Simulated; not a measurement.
# Eu2, r2SCAN: a self-consistent calculation at fixed positions

Program: an electronic-structure code (development build), plane waves with its own PAW datasets. The cell is a known structure type with other elements put in, then strained and with its atoms displaced. It was generated, and needn't be a real material.

## Input

Lengths are in Å, energies in eV and positions fractional. Keys for the starting density, mixing and convergence are left out.

```yaml
crystal:
  lattice:
    - [4.372591, 0.021632, -0.001202]
    - [-2.167562, 3.765606, 0.012587]
    - [-0.00198, 0.022797, 7.148464]
  atoms:
    - { symbol: Eu, position: [0.403212, 0.728226, 0.228651] }
    - { symbol: Eu, position: [0.72766, 0.306718, 0.801231] }
kpoints:
  mp_grid: { grid: [5, 5, 3], shift: [0.5, 0.0, 0.5] }
magnetization:
  spin_polarized: false
scf:
  occupations: { method: methfessel_paxton, width: 0.1922 }
hamiltonian:
  pseudopotentials: { kind: paw }
  xc: r2scan
basis:
  ecutwfc: 500
```

## Result

- Free energy: -17544.0340 eV per cell, -8772.0170 eV per atom (its zero depends on the PAW datasets)
- Energy extrapolated to zero smearing: -17544.0191 eV per cell
- Valence electrons: 34
- k-points at the start of the run: 38
- Spin: not polarised

Electrons near each atom are the smooth valence density's integral over a sphere (radii in Å: Eu 1.40). The spheres may overlap, only waves up to 11 Å⁻¹ are summed, and the values aren't ionic charges.

| Atom | Electrons |
|---|---|
| Eu 1 | 14.61 |
| Eu 2 | 14.61 |

Long-wave Fourier components of the smooth valence density, as its integral over the cell times exp(-iG·r), in electrons:

| h k l | d, Å | Re | Im |
|---|---|---|---|
| 0 0 1 | 7.148 | 6.81 | -0.64 |
| 1 0 0 | 3.800 | -10.9 | 4.76 |
| 0 1 0 | 3.776 | -5.50 | 0.61 |
| 1 -1 0 | 3.768 | -15.1 | 4.69 |
| 0 0 2 | 3.574 | -19.3 | 3.66 |
| 1 0 1 | 3.359 | -17.4 | 9.63 |
| 1 0 -1 | 3.352 | 14.1 | -4.64 |
| 0 1 1 | 3.348 | 18.2 | -3.77 |
| 1 -1 -1 | 3.338 | -17.5 | 3.69 |
| 0 1 -1 | 3.330 | -20.8 | 0.33 |
| 1 -1 1 | 3.328 | 10.4 | -4.33 |
| 1 0 2 | 2.607 | 1.42 | -0.97 |
| 0 1 2 | 2.604 | 10.5 | -3.22 |
| 1 0 -2 | 2.600 | 14.0 | -3.18 |

This state isn't known to be the ground state.
